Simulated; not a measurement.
# LaAu4In2, RPBE: a self-consistent calculation at fixed positions

Program: an electronic-structure code (development build), plane waves with its own PAW datasets. The cell is a crystal's, with a point defect. It was generated, and needn't be a real material.

## Input

Lengths are in Å, energies in eV and positions fractional. Keys for the starting density, mixing and convergence are left out.

```yaml
crystal:
  lattice:
    - [-3.505066, 6.993698, 3.485229]
    - [3.426047, 0.030992, 3.344227]
    - [3.510547, 3.526344, -0.053508]
  atoms:
    - { symbol: La, position: [0.70444, 0.205957, 0.498738] }
    - { symbol: Au, position: [0.104695, 0.310247, 0.312878] }
    - { symbol: Au, position: [0.624159, 0.832934, 0.287439] }
    - { symbol: Au, position: [0.376776, 0.127502, 0.776319] }
    - { symbol: Au, position: [0.85119, 0.606139, 0.791207] }
    - { symbol: In, position: [0.918747, 0.972936, 0.0763] }
    - { symbol: In, position: [0.499027, 0.468408, 0.02144] }
kpoints:
  mp_grid: { grid: [3, 5, 5], shift: [0.5, 0.5, 0.5] }
magnetization:
  spin_polarized: false
scf:
  occupations: { method: cold, width: 0.2456 }
  lower_state_search: "off"
hamiltonian:
  pseudopotentials: { kind: paw }
  xc: rpbe
basis:
  ecutwfc: 420
```

## Result

- Free energy: -70125.3986 eV per cell, -10017.9141 eV per atom (its zero depends on the PAW datasets)
- Energy extrapolated to zero smearing: -70125.4018 eV per cell
- Valence electrons: 113
- k-points at the start of the run: 38
- Spin: not polarised

Electrons near each atom are the smooth valence density's integral over a sphere (radii in Å: La 1.40, Au 1.40, In 1.40). The spheres may overlap, only waves up to 11 Å⁻¹ are summed, and the values aren't ionic charges.

| Atom | Electrons |
|---|---|
| La 1 | 8.59 |
| Au 2 | 17.66 |
| Au 3 | 18.18 |
| Au 4 | 17.81 |
| Au 5 | 17.95 |
| In 6 | 11.66 |
| In 7 | 11.49 |

Long-wave Fourier components of the smooth valence density, as its integral over the cell times exp(-iG·r), in electrons:

| h k l | d, Å | Re | Im |
|---|---|---|---|
| 1 0 0 | 8.078 | -4.84 | 18.1 |
| 1 0 1 | 4.235 | 0.85 | -4.68 |
| 0 1 1 | 4.172 | -1.77 | 2.22 |
| 0 1 0 | 4.076 | 2.25 | -8.50 |
| 0 0 1 | 4.060 | 8.52 | -4.81 |
| 2 0 0 | 4.039 | 8.95 | 4.54 |
| 1 1 1 | 3.976 | 8.11 | -0.66 |
| 1 -1 0 | 3.929 | 19.7 | 0.25 |
| 2 0 1 | 3.504 | -32.1 | 13.0 |
| 1 -1 -1 | 3.486 | -32.6 | -1.48 |
| 1 1 0 | 3.405 | -30.3 | -3.54 |
| 1 0 -1 | 3.223 | -4.02 | 5.55 |
| 2 1 1 | 3.166 | 2.40 | 6.62 |
| 2 -1 0 | 3.162 | -0.46 | 6.25 |

This state isn't known to be the ground state.
